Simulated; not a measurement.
# S4Si2Zr3, PBE: a self-consistent calculation at fixed positions

Program: an electronic-structure code (development build), plane waves with its own PAW datasets. The cell is a known structure type with other elements put in, at an estimated volume. It was generated, and needn't be a real material.

## Input

Lengths are in Å, energies in eV and positions fractional. Keys for the starting density, mixing and convergence are left out.

```yaml
crystal:
  lattice:
    - [3.425157, 5.932542, 0.0]
    - [-3.425157, 5.932542, 0.0]
    - [0.0, 0.0, 4.278759]
  atoms:
    - { symbol: S, position: [0.0, 0.0, 0.5] }
    - { symbol: S, position: [0.249, 0.751, 0.0] }
    - { symbol: S, position: [0.751, 0.0, 0.0] }
    - { symbol: S, position: [0.0, 0.249, 0.0] }
    - { symbol: Si, position: [0.3333, 0.3334, 0.0] }
    - { symbol: Si, position: [0.6667, 0.6666, 0.0] }
    - { symbol: Zr, position: [0.58, 0.42, 0.5] }
    - { symbol: Zr, position: [0.42, 0.0, 0.5] }
    - { symbol: Zr, position: [0.0, 0.58, 0.5] }
kpoints:
  mp_grid: { grid: [3, 3, 4], shift: [0.0, 0.0, 0.5] }
magnetization:
  spin_polarized: false
scf:
  occupations: { method: gaussian, width: 0.1967 }
  lower_state_search: "off"
hamiltonian:
  pseudopotentials: { kind: paw }
  xc: pbe
basis:
  ecutwfc: 420
```

## Result

- Free energy: -17432.4801 eV per cell, -1936.9422 eV per atom (its zero depends on the PAW datasets)
- Energy extrapolated to zero smearing: -17432.4222 eV per cell
- Valence electrons: 68
- k-points at the start of the run: 8
- Spin: not polarised

Electrons near each atom are the smooth valence density's integral over a sphere (radii in Å: S 1.32, Si 1.40, Zr 1.40). The spheres may overlap, only waves up to 11 Å⁻¹ are summed, and the values aren't ionic charges.

| Atom | Electrons |
|---|---|
| S 1 | 5.27 |
| S 2 | 5.16 |
| S 3 | 5.16 |
| S 4 | 5.16 |
| Si 5 | 3.25 |
| Si 6 | 3.25 |
| Zr 7 | 9.82 |
| Zr 8 | 9.82 |
| Zr 9 | 9.82 |

Long-wave Fourier components of the smooth valence density, as its integral over the cell times exp(-iG·r), in electrons:

| h k l | d, Å | Re | Im |
|---|---|---|---|
| 0 1 0 | 5.933 | -0.44 | 0.00 |
| 1 0 0 | 5.933 | -0.44 | 0.00 |
| 1 1 0 | 5.933 | -0.44 | 0.00 |
| 0 0 1 | 4.279 | -12.2 | 0.00 |
| 0 1 1 | 3.470 | 3.63 | 0.00 |
| 0 1 -1 | 3.470 | 3.63 | 0.00 |
| 1 0 1 | 3.470 | 3.63 | 0.00 |
| 1 0 -1 | 3.470 | 3.63 | 0.00 |
| 1 1 1 | 3.470 | 3.63 | 0.00 |
| 1 1 -1 | 3.470 | 3.63 | 0.00 |
| 1 2 0 | 3.425 | -5.07 | -5.87 |
| 1 -1 0 | 3.425 | -5.07 | -5.87 |
| 2 1 0 | 3.425 | -5.07 | 5.87 |
| 0 2 0 | 2.966 | 11.0 | 0.00 |

This state isn't known to be the ground state.
